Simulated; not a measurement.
# NaNbO2, a composed functional: a self-consistent calculation at fixed positions

Program: an electronic-structure code (development build), plane waves with its own PAW datasets. The cell is a crystal's, with a point defect. It was generated, and needn't be a real material.

## Input

Lengths are in Å, energies in eV and positions fractional. Keys for the starting density, mixing and convergence are left out.

```yaml
crystal:
  lattice:
    - [3.880675, 0.05078, -0.019075]
    - [0.05078, 3.963534, -0.045693]
    - [-0.019075, -0.045693, 3.918478]
  atoms:
    - { symbol: Na, position: [0.936901, 0.057214, 0.968181] }
    - { symbol: Nb, position: [0.505455, 0.485155, 0.517514] }
    - { symbol: O, position: [0.51342, 0.451838, 0.007961] }
    - { symbol: O, position: [0.443315, 0.977697, 0.497832] }
kpoints:
  mp_grid: { grid: [3, 3, 3], shift: [0, 0, 0] }
magnetization:
  spin_polarized: false
scf:
  occupations: { method: fermi_dirac, width: 0.1114 }
hamiltonian:
  pseudopotentials: { kind: paw }
  xc: { preset: r2scan0, exx: 0.081 }
basis:
  ecutwfc: 500
```

## Result

The hybrid ran on the mesh above. Its free energy and density were then corrected to a 5×5×5 mesh, by adding the change that an r2SCAN run showed between the two meshes.

- Free energy: -7191.3403 eV per cell, -1797.8351 eV per atom (its zero depends on the PAW datasets)
- Valence electrons: 34
- k-points at the start of the run: 14
- Spin: not polarised

Electrons near each atom are the smooth valence density's integral over a sphere (radii in Å: Na 1.40, Nb 1.40, O 0.95). The spheres may overlap, only waves up to 11 Å⁻¹ are summed, and the values aren't ionic charges.

| Atom | Electrons |
|---|---|
| Na 1 | 8.33 |
| Nb 2 | 11.69 |
| O 3 | 5.81 |
| O 4 | 5.76 |

Long-wave Fourier components of the smooth valence density, as its integral over the cell times exp(-iG·r), in electrons:

| h k l | d, Å | Re | Im |
|---|---|---|---|
| 0 1 0 | 3.962 | -1.51 | -4.22 |
| 0 0 1 | 3.918 | -1.32 | 2.07 |
| 1 0 0 | 3.880 | -11.4 | 1.73 |
| 0 1 -1 | 2.818 | 3.29 | -4.23 |
| 1 1 0 | 2.808 | 13.0 | -0.56 |
| 1 0 -1 | 2.770 | 12.0 | 3.31 |
| 0 1 1 | 2.754 | 4.16 | -2.88 |
| 1 0 1 | 2.744 | 10.8 | 4.86 |
| 1 -1 0 | 2.737 | 10.2 | 1.14 |
| 1 1 -1 | 2.308 | 7.86 | 0.88 |
| 1 1 1 | 2.258 | 7.66 | 3.91 |
| 1 -1 1 | 2.253 | 5.58 | 5.09 |
| 1 -1 -1 | 2.234 | 7.13 | 2.64 |
| 0 2 0 | 1.981 | 13.1 | -0.21 |

This state isn't known to be the ground state.
